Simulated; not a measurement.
# In5Zn2, r2SCAN: a self-consistent calculation at fixed positions

Program: an electronic-structure code (development build), plane waves with its own PAW datasets. The cell is a crystal's, with a point defect. It was generated, and needn't be a real material.

## Input

Lengths are in Å, energies in eV and positions fractional. Keys for the starting density, mixing and convergence are left out.

```yaml
crystal:
  lattice:
    - [8.728373, 0.004851, -0.002687]
    - [0.002426, 4.354069, -1.8e-05]
    - [-0.001343, -1.8e-05, 4.363875]
  atoms:
    - { symbol: In, position: [0.457759, 0.537422, 0.546641] }
    - { symbol: In, position: [0.239195, 0.011548, 0.462585] }
    - { symbol: In, position: [0.755401, 0.02405, 0.460823] }
    - { symbol: In, position: [0.258893, 0.443109, 0.998191] }
    - { symbol: In, position: [0.731923, 0.482079, 0.991714] }
    - { symbol: Zn, position: [0.99769, 0.031806, 0.985956] }
    - { symbol: Zn, position: [0.512319, 0.047519, 0.032839] }
kpoints:
  mp_grid: { grid: [2, 4, 4], shift: [0.5, 0.5, 0.5] }
magnetization:
  spin_polarized: false
scf:
  occupations: { method: cold, width: 0.1131 }
  lower_state_search: "off"
hamiltonian:
  pseudopotentials: { kind: paw }
  xc: r2scan
basis:
  ecutwfc: 500
```

## Result

- Free energy: -34708.8566 eV per cell, -4958.4081 eV per atom (its zero depends on the PAW datasets)
- Energy extrapolated to zero smearing: -34708.8559 eV per cell
- Valence electrons: 89
- k-points at the start of the run: 16
- Spin: not polarised

Electrons near each atom are the smooth valence density's integral over a sphere (radii in Å: In 1.40, Zn 1.40). The spheres may overlap, only waves up to 11 Å⁻¹ are summed, and the values aren't ionic charges.

| Atom | Electrons |
|---|---|
| In 1 | 11.56 |
| In 2 | 11.51 |
| In 3 | 11.43 |
| In 4 | 11.56 |
| In 5 | 11.48 |
| Zn 6 | 10.99 |
| Zn 7 | 11.22 |

Long-wave Fourier components of the smooth valence density, as its integral over the cell times exp(-iG·r), in electrons:

| h k l | d, Å | Re | Im |
|---|---|---|---|
| 1 0 0 | 8.728 | -12.3 | -2.11 |
| 2 0 0 | 4.364 | -10.5 | 1.90 |
| 0 0 1 | 4.364 | 10.9 | -2.39 |
| 0 1 0 | 4.354 | 10.3 | -9.33 |
| 1 0 -1 | 3.904 | 5.57 | 3.22 |
| 1 0 1 | 3.902 | 6.71 | 3.12 |
| 1 1 0 | 3.898 | 10.6 | 1.73 |
| 1 -1 0 | 3.894 | 11.9 | 3.61 |
| 2 0 -1 | 3.087 | 11.6 | -9.33 |
| 2 0 1 | 3.085 | 8.62 | -1.08 |
| 2 1 0 | 3.084 | 8.17 | -1.85 |
| 0 1 -1 | 3.082 | -4.96 | -0.55 |
| 0 1 1 | 3.082 | -7.42 | -15.0 |
| 2 -1 0 | 3.081 | 10.5 | -7.07 |

This state isn't known to be the ground state.
